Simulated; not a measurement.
# Ga6Tl4, a composed functional: a self-consistent calculation at fixed positions

Program: an electronic-structure code (development build), plane waves with its own PAW datasets. The cell is a known structure type with other elements put in, then strained and with its atoms displaced. It was generated, and needn't be a real material.

## Input

Lengths are in Å, energies in eV and positions fractional. Keys for the starting density, mixing and convergence are left out.

```yaml
crystal:
  lattice:
    - [6.860632, -0.008607, 0.210457]
    - [-0.008607, 6.901226, -0.081793]
    - [0.134298, -0.052194, 4.292308]
  atoms:
    - { symbol: Ga, position: [0.001747, 0.032619, 0.978149] }
    - { symbol: Ga, position: [0.519259, 0.507146, 0.510265] }
    - { symbol: Ga, position: [0.200903, 0.399248, 0.003888] }
    - { symbol: Ga, position: [0.598927, 0.200524, 0.985954] }
    - { symbol: Ga, position: [0.786959, 0.622218, 0.005554] }
    - { symbol: Ga, position: [0.40788, 0.806482, 0.968976] }
    - { symbol: Tl, position: [0.310585, 0.125846, 0.489125] }
    - { symbol: Tl, position: [0.874535, 0.298876, 0.5019] }
    - { symbol: Tl, position: [0.668123, 0.907333, 0.510547] }
    - { symbol: Tl, position: [0.131931, 0.666714, 0.532343] }
kpoints:
  mp_grid: { grid: [3, 3, 4], shift: [0.0, 0.0, 0.5] }
magnetization:
  spin_polarized: false
scf:
  occupations: { method: methfessel_paxton, width: 0.0356 }
  lower_state_search: "off"
hamiltonian:
  pseudopotentials: { kind: paw }
  xc: { exchange: pbe, correlation: none }
basis:
  ecutwfc: 420
```

## Result

- Free energy: -67680.4894 eV per cell, -6768.0489 eV per atom (its zero depends on the PAW datasets)
- Energy extrapolated to zero smearing: -67680.4891 eV per cell
- Valence electrons: 130
- k-points at the start of the run: 18
- Spin: not polarised

Electrons near each atom are the smooth valence density's integral over a sphere (radii in Å: Ga 1.40, Tl 1.40). The spheres may overlap, only waves up to 11 Å⁻¹ are summed, and the values aren't ionic charges.

| Atom | Electrons |
|---|---|
| Ga 1 | 11.88 |
| Ga 2 | 11.96 |
| Ga 3 | 11.96 |
| Ga 4 | 11.99 |
| Ga 5 | 11.88 |
| Ga 6 | 11.97 |
| Tl 7 | 11.46 |
| Tl 8 | 11.45 |
| Tl 9 | 11.50 |
| Tl 10 | 11.39 |

Long-wave Fourier components of the smooth valence density, as its integral over the cell times exp(-iG·r), in electrons:

| h k l | d, Å | Re | Im |
|---|---|---|---|
| 0 1 0 | 6.900 | -2.33 | -3.62 |
| 1 0 0 | 6.851 | -7.38 | 1.00 |
| 1 -1 0 | 4.865 | -0.62 | 5.42 |
| 1 1 0 | 4.858 | -1.10 | -2.56 |
| 0 0 1 | 4.285 | 5.36 | 6.42 |
| 1 0 1 | 3.739 | 5.39 | -0.70 |
| 0 1 -1 | 3.680 | 7.39 | -0.80 |
| 0 1 1 | 3.602 | 2.05 | 1.74 |
| 1 0 -1 | 3.536 | 3.87 | 0.52 |
| 0 2 0 | 3.450 | -0.81 | -7.45 |
| 2 0 0 | 3.425 | -0.93 | -5.41 |
| 1 -1 1 | 3.317 | 1.47 | -1.46 |
| 1 1 1 | 3.258 | -3.43 | 2.61 |
| 1 1 -1 | 3.171 | -2.60 | -4.36 |

This state isn't known to be the ground state.
